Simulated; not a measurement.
# Ag4Zr3, a composed functional: a self-consistent calculation at fixed positions

Program: an electronic-structure code (development build), plane waves with its own PAW datasets. The cell is a crystal's, with a point defect. It was generated, and needn't be a real material.

## Input

Lengths are in Å, energies in eV and positions fractional. Keys for the starting density, mixing and convergence are left out.

```yaml
crystal:
  lattice:
    - [6.843589, 0.057931, -0.017907]
    - [0.028965, 3.469842, 0.029566]
    - [-0.017047, 0.056293, 6.628621]
  atoms:
    - { symbol: Ag, position: [0.002918, 0.451416, 0.128412] }
    - { symbol: Ag, position: [0.552739, 0.408325, 0.089895] }
    - { symbol: Ag, position: [0.244935, 0.007964, 0.96389] }
    - { symbol: Ag, position: [0.752698, 0.004945, 0.916704] }
    - { symbol: Zr, position: [0.047499, 0.574543, 0.650841] }
    - { symbol: Zr, position: [0.503184, 0.562225, 0.604515] }
    - { symbol: Zr, position: [0.267273, 0.976646, 0.345982] }
kpoints:
  mp_grid: { grid: [2, 3, 2], shift: [0, 0, 0] }
magnetization:
  spin_polarized: false
scf:
  occupations: { method: fermi_dirac }
hamiltonian:
  pseudopotentials: { kind: paw }
  xc:
    exchange: pbe
    correlation: pbe
    exx: { coeff: 0.328, omega: 0.223 }
basis:
  ecutwfc: 420
```

## Result

The hybrid ran on the mesh above. Its free energy and density were then corrected to a 3×5×3 mesh, by adding the change that a PBE run showed between the two meshes.

- Free energy: -42935.4040 eV per cell, -6133.6291 eV per atom (its zero depends on the PAW datasets)
- Valence electrons: 112
- k-points at the start of the run: 8
- Spin: not polarised

Electrons near each atom are the smooth valence density's integral over a sphere (radii in Å: Ag 1.40, Zr 1.40). The spheres may overlap, only waves up to 11 Å⁻¹ are summed, and the values aren't ionic charges.

| Atom | Electrons |
|---|---|
| Ag 1 | 18.24 |
| Ag 2 | 18.32 |
| Ag 3 | 18.32 |
| Ag 4 | 18.35 |
| Zr 5 | 9.83 |
| Zr 6 | 9.86 |
| Zr 7 | 10.15 |

Long-wave Fourier components of the smooth valence density, as its integral over the cell times exp(-iG·r), in electrons:

| h k l | d, Å | Re | Im |
|---|---|---|---|
| 1 0 0 | 6.843 | 0.23 | -7.68 |
| 0 0 1 | 6.628 | 38.8 | -3.26 |
| 1 0 -1 | 4.774 | 8.56 | 9.91 |
| 1 0 1 | 4.748 | -5.32 | 7.91 |
| 0 1 0 | 3.469 | -2.49 | -6.33 |
| 2 0 0 | 3.421 | 2.67 | -12.0 |
| 0 0 2 | 3.314 | 21.5 | -14.4 |
| 1 1 0 | 3.115 | 2.06 | -4.69 |
| 0 1 1 | 3.095 | 0.91 | -2.03 |
| 1 -1 0 | 3.073 | -5.31 | -10.4 |
| 0 1 -1 | 3.052 | 18.9 | -24.7 |
| 2 0 -1 | 3.047 | -9.63 | 5.47 |
| 2 0 1 | 3.034 | -10.9 | -17.6 |
| 1 0 -2 | 2.989 | -10.0 | 0.75 |

This state isn't known to be the ground state.
